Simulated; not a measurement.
# Ta2P2, r2SCAN: a self-consistent calculation at fixed positions

Program: an electronic-structure code (development build), plane waves with its own PAW datasets. The cell is strained, with displaced atoms. It was generated, and needn't be a real material.

## Input

Lengths are in Å, energies in eV and positions fractional. Keys for the starting density, mixing and convergence are left out.

```yaml
crystal:
  lattice:
    - [-0.000391, 3.291734, -0.004165]
    - [3.298825, -0.000391, -0.000574]
    - [1.650199, 1.652794, -5.630253]
  atoms:
    - { symbol: Ta, position: [0.017927, 0.00841, 0.998926] }
    - { symbol: Ta, position: [0.736888, 0.237898, 0.510429] }
    - { symbol: P, position: [0.50433, 0.500441, 0.017126] }
    - { symbol: P, position: [0.245123, 0.743438, 0.501828] }
kpoints:
  mp_grid: { grid: [6, 6, 3], shift: [0.0, 0.5, 0.0] }
magnetization:
  spin_polarized: false
scf:
  occupations: { method: fermi_dirac, width: 0.0861 }
  lower_state_search: "off"
hamiltonian:
  pseudopotentials: { kind: paw }
  xc: r2scan
basis:
  ecutwfc: 500
```

## Result

- Free energy: -21407.1385 eV per cell, -5351.7846 eV per atom (its zero depends on the PAW datasets)
- Energy extrapolated to zero smearing: -21407.1156 eV per cell
- Valence electrons: 36
- k-points at the start of the run: 54
- Spin: not polarised

Electrons near each atom are the smooth valence density's integral over a sphere (radii in Å: Ta 1.40, P 1.39). The spheres may overlap, only waves up to 11 Å⁻¹ are summed, and the values aren't ionic charges.

| Atom | Electrons |
|---|---|
| Ta 1 | 11.66 |
| Ta 2 | 11.66 |
| P 3 | 5.35 |
| P 4 | 5.35 |

Long-wave Fourier components of the smooth valence density, as the integral over the cell of the density times exp(-iG·r), in electrons:

| h k l | d, Å | Re | Im |
|---|---|---|---|
| 0 0 1 | 5.628 | 0.00 | 0.42 |
| 0 1 1 | 3.166 | 5.01 | 4.91 |
| 0 1 0 | 3.165 | 5.47 | -5.36 |
| 1 0 1 | 3.162 | 5.08 | -5.50 |
| 1 0 0 | 3.157 | 4.44 | 4.24 |
| 0 0 2 | 2.814 | 15.3 | -1.09 |
| 0 1 2 | 2.478 | 3.71 | -3.95 |
| 1 0 2 | 2.478 | 4.25 | 3.73 |
| 0 1 -1 | 2.477 | 3.33 | 3.53 |
| 1 0 -1 | 2.471 | 4.64 | -4.60 |
| 1 -1 0 | 2.330 | -0.01 | -0.31 |
| 1 1 1 | 2.330 | -0.04 | -1.30 |
| 1 -1 1 | 2.154 | 8.99 | -0.53 |
| 1 1 2 | 2.154 | 8.93 | -0.59 |

This state isn't known to be the ground state.
